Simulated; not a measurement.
# K2Au2S2, LDA with spin-orbit coupling: a self-consistent calculation at fixed positions

Program: an electronic-structure code (development build), plane waves with its own PAW datasets. The cell matches entry 1510204 of the Crystallography Open Database, at 1.001 times its volume per atom.

## Input

Lengths are in Å, energies in eV and positions fractional. Keys for the starting density, mixing and convergence are left out.

```yaml
crystal:
  lattice:
    - [3.153367, 3.926703, 0.0]
    - [3.153367, -3.926703, 0.0]
    - [0.0, 0.0, -6.522828]
  atoms:
    - { symbol: K, position: [0.373, 0.627, 0.75] }
    - { symbol: K, position: [0.627, 0.373, 0.25] }
    - { symbol: Au, position: [0.0, 0.0, 0.0] }
    - { symbol: Au, position: [0.0, 0.0, 0.5] }
    - { symbol: S, position: [0.792, 0.208, 0.75] }
    - { symbol: S, position: [0.208, 0.792, 0.25] }
kpoints:
  mp_grid: { grid: [4, 4, 3], shift: [0.5, 0.5, 0.5] }
magnetization:
  noncollinear: true
  spin_orbit: true
scf:
  occupations: { method: fermi_dirac }
hamiltonian:
  pseudopotentials: { kind: paw_fr }
  xc: lda
basis:
  ecutwfc: 420
```

## Result

- Free energy: -30537.7869 eV per cell, -5089.6312 eV per atom (its zero depends on the PAW datasets)
- Energy extrapolated to zero smearing: -30537.7869 eV per cell
- Valence electrons: 68
- k-points at the start of the run: 12
- Spin: spinor wavefunctions, with every site's spin moment under 0.01 μB

Electrons near each atom are the smooth valence density's integral over a sphere (radii in Å: K 1.40, Au 1.40, S 1.32). The spheres may overlap, only waves up to 11 Å⁻¹ are summed, and the values aren't ionic charges.

| Atom | Electrons |
|---|---|
| K 1 | 7.83 |
| K 2 | 7.83 |
| Au 3 | 17.96 |
| Au 4 | 17.96 |
| S 5 | 5.44 |
| S 6 | 5.44 |

Long-wave Fourier components of the smooth valence density, as its integral over the cell times exp(-iG·r), in electrons:

| h k l | d, Å | Re | Im |
|---|---|---|---|
| 0 1 0 | 4.917 | 24.1 | 0.00 |
| 1 0 0 | 4.917 | 24.1 | 0.00 |
| 1 -1 0 | 3.927 | 21.4 | 0.00 |
| 0 1 1 | 3.927 | -1.60 | 0.00 |
| 0 1 -1 | 3.927 | 1.60 | 0.00 |
| 1 0 1 | 3.927 | 1.60 | 0.00 |
| 1 0 -1 | 3.927 | -1.60 | 0.00 |
| 1 -1 1 | 3.364 | -14.1 | 0.00 |
| 1 -1 -1 | 3.364 | 14.1 | 0.00 |
| 0 0 2 | 3.261 | 8.10 | 0.00 |
| 1 1 0 | 3.153 | 40.1 | 0.00 |
| 0 1 2 | 2.718 | 26.6 | 0.00 |
| 0 1 -2 | 2.718 | 26.6 | 0.00 |
| 1 0 2 | 2.718 | 26.6 | 0.00 |

This state isn't known to be the ground state.
